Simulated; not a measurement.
# Cs4C4O4F4, a composed functional: a self-consistent calculation at fixed positions

Program: an electronic-structure code (development build), plane waves with its own PAW datasets. The cell is a known structure type with other elements put in, at an estimated volume. It was generated, and needn't be a real material.

## Input

Lengths are in Å, energies in eV and positions fractional. Keys for the starting density, mixing and convergence are left out.

```yaml
crystal:
  lattice:
    - [7.720179, 0.0, 0.0]
    - [0.0, 6.127372, 0.0]
    - [0.0, 0.0, 8.062739]
  atoms:
    - { symbol: Cs, position: [0.174, 0.25, 0.106] }
    - { symbol: Cs, position: [0.326, 0.75, 0.606] }
    - { symbol: Cs, position: [0.674, 0.25, 0.394] }
    - { symbol: Cs, position: [0.826, 0.75, 0.894] }
    - { symbol: C, position: [0.172, 0.25, 0.559] }
    - { symbol: C, position: [0.328, 0.75, 0.059] }
    - { symbol: C, position: [0.672, 0.25, 0.941] }
    - { symbol: C, position: [0.828, 0.75, 0.441] }
    - { symbol: O, position: [0.28, 0.25, 0.472] }
    - { symbol: O, position: [0.22, 0.75, 0.972] }
    - { symbol: O, position: [0.78, 0.25, 0.028] }
    - { symbol: O, position: [0.72, 0.75, 0.528] }
    - { symbol: F, position: [0.0194, 0.25, 0.689] }
    - { symbol: F, position: [0.4806, 0.75, 0.189] }
    - { symbol: F, position: [0.5194, 0.25, 0.811] }
    - { symbol: F, position: [0.9806, 0.75, 0.311] }
kpoints:
  mp_grid: { grid: [3, 3, 3], shift: [0.0, 0.0, 0.5] }
magnetization:
  spin_polarized: false
scf:
  occupations: { method: gaussian, width: 0.0154 }
  lower_state_search: "off"
hamiltonian:
  pseudopotentials: { kind: paw }
  xc:
    exchange: { pbe: { weight: 1.0, kappa: 1.049, mu: 0.2197 } }
    correlation: { pbe: { weight: 1.0, beta: 0.0639 } }
basis:
  ecutwfc: 420
```

## Result

- Free energy: -29209.2370 eV per cell, -1825.5773 eV per atom (its zero depends on the PAW datasets)
- Energy extrapolated to zero smearing: -29209.2370 eV per cell
- Valence electrons: 104
- k-points at the start of the run: 8
- Spin: not polarised

Electrons near each atom are the smooth valence density's integral over a sphere (radii in Å: Cs 1.40, C 1.06, O 0.95, F 0.96). The spheres may overlap, only waves up to 11 Å⁻¹ are summed, and the values aren't ionic charges.

| Atom | Electrons |
|---|---|
| Cs 1 | 6.71 |
| Cs 2 | 6.71 |
| Cs 3 | 6.71 |
| Cs 4 | 6.71 |
| C 5 | 5.23 |
| C 6 | 5.23 |
| C 7 | 5.23 |
| C 8 | 5.23 |
| O 9 | 6.14 |
| O 10 | 6.14 |
| O 11 | 6.14 |
| O 12 | 6.14 |
| F 13 | 6.70 |
| F 14 | 6.70 |
| F 15 | 6.70 |
| F 16 | 6.70 |

Long-wave Fourier components of the smooth valence density, as its integral over the cell times exp(-iG·r), in electrons:

| h k l | d, Å | Re | Im |
|---|---|---|---|
| 1 0 1 | 5.576 | -2.78 | 0.00 |
| 1 0 -1 | 5.576 | -2.78 | 0.00 |
| 0 1 1 | 4.878 | 11.1 | 0.00 |
| 0 1 -1 | 4.878 | -11.1 | 0.00 |
| 1 1 1 | 4.124 | 16.5 | 0.00 |
| 1 1 -1 | 4.124 | 16.5 | 0.00 |
| 1 -1 1 | 4.124 | -16.5 | 0.00 |
| 1 -1 -1 | 4.124 | -16.5 | 0.00 |
| 0 0 2 | 4.031 | 13.6 | 0.00 |
| 2 0 0 | 3.860 | -10.7 | 0.00 |
| 1 0 2 | 3.574 | -15.5 | 0.00 |
| 1 0 -2 | 3.574 | 15.5 | 0.00 |
| 2 0 1 | 3.482 | 1.44 | 0.00 |
| 2 0 -1 | 3.482 | -1.44 | 0.00 |

This state isn't known to be the ground state.
